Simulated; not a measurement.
# O8C4H4, PBE: a self-consistent calculation at fixed positions

Program: an electronic-structure code (development build), plane waves with its own PAW datasets. The cell is strained, with displaced atoms. It was generated, and needn't be a real material.

## Input

Lengths are in Å, energies in eV and positions fractional. Keys for the starting density, mixing and convergence are left out.

```yaml
crystal:
  lattice:
    - [5.31999, -0.001563, -0.009144]
    - [-0.001745, 5.939277, -0.007442]
    - [-2.389546, -0.005371, 4.856041]
  atoms:
    - { symbol: O, position: [0.322543, 0.603855, 0.181292] }
    - { symbol: O, position: [0.684836, 0.10863, 0.32468] }
    - { symbol: O, position: [0.67559, 0.39345, 0.823699] }
    - { symbol: O, position: [0.327763, 0.892445, 0.679582] }
    - { symbol: O, position: [0.16847, 0.391785, 0.794554] }
    - { symbol: O, position: [0.828857, 0.893418, 0.706123] }
    - { symbol: O, position: [0.832937, 0.607038, 0.204601] }
    - { symbol: O, position: [0.1645, 0.10494, 0.293552] }
    - { symbol: C, position: [0.355241, 0.501729, 0.001209] }
    - { symbol: C, position: [0.642759, 0.003868, 0.499265] }
    - { symbol: C, position: [0.652842, 0.498206, 0.997233] }
    - { symbol: C, position: [0.353318, 0.999914, 0.500979] }
    - { symbol: H, position: [0.001494, 0.398745, 0.806975] }
    - { symbol: H, position: [0.999361, 0.897915, 0.690218] }
    - { symbol: H, position: [0.990877, 0.603465, 0.189896] }
    - { symbol: H, position: [0.005482, 0.100569, 0.30517] }
kpoints:
  mp_grid: { grid: [4, 3, 4], shift: [0.5, 0.5, 0.0] }
magnetization:
  spin_polarized: false
scf:
  occupations: { method: fermi_dirac }
  lower_state_search: "off"
hamiltonian:
  pseudopotentials: { kind: paw }
  xc: pbe
basis:
  ecutwfc: 420
```

## Result

- Free energy: -5601.9472 eV per cell, -350.1217 eV per atom (its zero depends on the PAW datasets)
- Energy extrapolated to zero smearing: -5601.9472 eV per cell
- Valence electrons: 68
- k-points at the start of the run: 24
- Spin: not polarised

Electrons near each atom are the smooth valence density's integral over a sphere (radii in Å: O 0.95, C 1.06, H 0.66). The spheres may overlap, only waves up to 11 Å⁻¹ are summed, and the values aren't ionic charges.

| Atom | Electrons |
|---|---|
| O 1 | 5.97 |
| O 2 | 5.96 |
| O 3 | 6.06 |
| O 4 | 5.98 |
| O 5 | 6.13 |
| O 6 | 6.10 |
| O 7 | 6.20 |
| O 8 | 6.18 |
| C 9 | 5.56 |
| C 10 | 5.55 |
| C 11 | 5.84 |
| C 12 | 5.66 |
| H 13 | 1.18 |
| H 14 | 1.10 |
| H 15 | 1.32 |
| H 16 | 1.33 |

Long-wave Fourier components of the smooth valence density, as its integral over the cell times exp(-iG·r), in electrons:

| h k l | d, Å | Re | Im |
|---|---|---|---|
| 0 1 0 | 5.939 | -0.05 | -0.15 |
| 1 0 0 | 4.769 | -3.40 | 0.29 |
| 1 0 -1 | 4.557 | 0.15 | 0.66 |
| 0 1 -1 | 3.762 | -21.9 | -0.09 |
| 0 1 1 | 3.753 | -21.9 | 0.14 |
| 1 -1 0 | 3.722 | -0.24 | 0.27 |
| 1 1 0 | 3.716 | 0.41 | -0.11 |
| 1 1 -1 | 3.617 | 6.40 | 0.42 |
| 1 -1 -1 | 3.614 | 6.82 | -0.19 |
| 0 2 0 | 2.970 | 17.0 | -0.06 |
| 1 0 1 | 2.831 | 0.06 | -0.48 |
| 1 0 -2 | 2.699 | -4.08 | 0.21 |
| 2 0 -1 | 2.656 | -0.29 | -0.23 |
| 1 -1 1 | 2.558 | 4.25 | -0.52 |

This state isn't known to be the ground state.
